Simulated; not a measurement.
# P2F8Y2, a composed functional: a self-consistent calculation at fixed positions

Program: an electronic-structure code (development build), plane waves with its own PAW datasets. The cell is a known structure type with other elements put in, at an estimated volume. It was generated, and needn't be a real material.

## Input

Lengths are in Å, energies in eV and positions fractional. Keys for the starting density, mixing and convergence are left out.

```yaml
crystal:
  lattice:
    - [-3.633295, 3.633295, 3.18851]
    - [3.633295, -3.633295, 3.18851]
    - [3.633295, 3.633295, -3.18851]
  atoms:
    - { symbol: P, position: [0.625, 0.375, 0.25] }
    - { symbol: P, position: [0.375, 0.625, 0.75] }
    - { symbol: F, position: [0.298, 0.234, 0.064] }
    - { symbol: F, position: [0.234, 0.67, 0.936] }
    - { symbol: F, position: [0.67, 0.234, 0.436] }
    - { symbol: F, position: [0.234, 0.298, 0.564] }
    - { symbol: F, position: [0.702, 0.766, 0.936] }
    - { symbol: F, position: [0.766, 0.702, 0.436] }
    - { symbol: F, position: [0.33, 0.766, 0.564] }
    - { symbol: F, position: [0.766, 0.33, 0.064] }
    - { symbol: "Y", position: [0.875, 0.125, 0.75] }
    - { symbol: "Y", position: [0.125, 0.875, 0.25] }
kpoints:
  mp_grid: { grid: [4, 4, 4], shift: [0.5, 0.5, 0.5] }
magnetization:
  spin_polarized: false
scf:
  occupations: { method: fermi_dirac, width: 0.0162 }
  lower_state_search: "off"
hamiltonian:
  pseudopotentials: { kind: paw }
  xc: { exchange: slater, correlation: pbe }
total_charge: -2
basis:
  ecutwfc: 420
```

## Result

- Free energy: -15071.9588 eV per cell, -1255.9966 eV per atom (its zero depends on the PAW datasets)
- Energy extrapolated to zero smearing: -15071.9545 eV per cell
- Valence electrons: 90
- k-points at the start of the run: 11
- Spin: not polarised

Electrons near each atom are the smooth valence density's integral over a sphere (radii in Å: P 1.39, F 0.96, Y 1.40). The spheres may overlap, only waves up to 11 Å⁻¹ are summed, and the values aren't ionic charges.

| Atom | Electrons |
|---|---|
| P 1 | 8.73 |
| P 2 | 8.73 |
| F 3 | 6.82 |
| F 4 | 6.82 |
| F 5 | 6.82 |
| F 6 | 6.82 |
| F 7 | 6.82 |
| F 8 | 6.82 |
| F 9 | 6.82 |
| F 10 | 6.82 |
| Y 11 | 9.19 |
| Y 12 | 9.19 |

Long-wave Fourier components of the smooth valence density, as its integral over the cell times exp(-iG·r), in electrons:

| h k l | d, Å | Re | Im |
|---|---|---|---|
| 0 1 0 | 4.793 | -0.58 | 0.00 |
| 0 1 -1 | 4.793 | 0.58 | 0.00 |
| 1 0 0 | 4.793 | -0.58 | 0.00 |
| 1 0 -1 | 4.793 | -0.58 | 0.00 |
| 1 -1 1 | 3.633 | -24.6 | 0.00 |
| 1 -1 -1 | 3.633 | 24.6 | 0.00 |
| 0 1 1 | 2.895 | -4.53 | 0.00 |
| 0 1 -2 | 2.895 | 4.53 | 0.00 |
| 1 0 1 | 2.895 | 4.53 | 0.00 |
| 1 0 -2 | 2.895 | 4.53 | 0.00 |
| 1 -2 0 | 2.895 | 4.53 | 0.00 |
| 1 -2 1 | 2.895 | 4.53 | 0.00 |
| 2 -1 0 | 2.895 | 4.53 | 0.00 |
| 2 -1 -1 | 2.895 | -4.53 | 0.00 |

This state isn't known to be the ground state.
